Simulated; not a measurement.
# YCs3F6, r2SCAN: a self-consistent calculation at fixed positions

Program: an electronic-structure code (development build), plane waves with its own PAW datasets. The cell is disordered. It was generated, and needn't be a real material.

## Input

Lengths are in Å, energies in eV and positions fractional. Keys for the starting density, mixing and convergence are left out.

```yaml
crystal:
  lattice:
    - [6.195563, 1.311031, 0.411274]
    - [0.273797, 7.270275, 0.198538]
    - [-0.774744, -0.117849, 5.686026]
  atoms:
    - { symbol: "Y", position: [0.396561, 0.296126, 0.267335] }
    - { symbol: Cs, position: [0.622146, 0.494372, 0.784667] }
    - { symbol: F, position: [0.152808, 0.598046, 0.563648] }
    - { symbol: F, position: [0.84226, 0.166299, 0.494784] }
    - { symbol: F, position: [0.258731, 0.654153, 0.302692] }
    - { symbol: F, position: [0.906264, 0.862876, 0.832656] }
    - { symbol: F, position: [0.703442, 0.070288, 0.767945] }
    - { symbol: F, position: [0.969304, 0.439613, 0.47376] }
    - { symbol: Cs, position: [0.258373, 0.03382, 0.757171] }
    - { symbol: Cs, position: [0.775877, 0.821771, 0.295496] }
kpoints:
  mp_grid: { grid: [3, 3, 3], shift: [0.5, 0.0, 0.0] }
magnetization:
  spin_polarized: false
scf:
  occupations: { method: fermi_dirac, width: 0.034 }
  lower_state_search: "off"
hamiltonian:
  pseudopotentials: { kind: paw }
  xc: r2scan
basis:
  ecutwfc: 500
```

## Result

- Free energy: -25772.2165 eV per cell, -2577.2216 eV per atom (its zero depends on the PAW datasets)
- Energy extrapolated to zero smearing: -25772.1955 eV per cell
- Valence electrons: 80
- k-points at the start of the run: 14
- Spin: not polarised

Electrons near each atom are the smooth valence density's integral over a sphere (radii in Å: Y 1.40, Cs 1.40, F 0.96). The spheres may overlap, only waves up to 11 Å⁻¹ are summed, and the values aren't ionic charges.

| Atom | Electrons |
|---|---|
| Y 1 | 8.54 |
| Cs 2 | 6.68 |
| F 3 | 6.64 |
| F 4 | 6.66 |
| F 5 | 6.64 |
| F 6 | 6.64 |
| F 7 | 6.63 |
| F 8 | 6.64 |
| Cs 9 | 6.67 |
| Cs 10 | 6.68 |

Long-wave Fourier components of the smooth valence density, as its integral over the cell times exp(-iG·r), in electrons:

| h k l | d, Å | Re | Im |
|---|---|---|---|
| 0 1 0 | 7.055 | -1.35 | -0.47 |
| 1 0 0 | 6.136 | 6.88 | 4.37 |
| 0 0 1 | 5.724 | -18.7 | 5.77 |
| 1 1 0 | 5.322 | 3.78 | 20.4 |
| 0 1 1 | 4.488 | 10.6 | 15.9 |
| 0 1 -1 | 4.403 | 9.58 | -6.99 |
| 1 0 -1 | 4.350 | -0.59 | -2.05 |
| 1 -1 0 | 4.152 | -3.83 | 4.83 |
| 1 0 1 | 4.038 | -21.1 | 6.51 |
| 1 1 -1 | 3.998 | -4.97 | -6.77 |
| 1 1 1 | 3.804 | 3.69 | 3.49 |
| 0 2 0 | 3.528 | 4.00 | -6.04 |
| 1 -1 -1 | 3.465 | 12.2 | -9.63 |
| 1 2 0 | 3.446 | -5.62 | 4.02 |

This state isn't known to be the ground state.
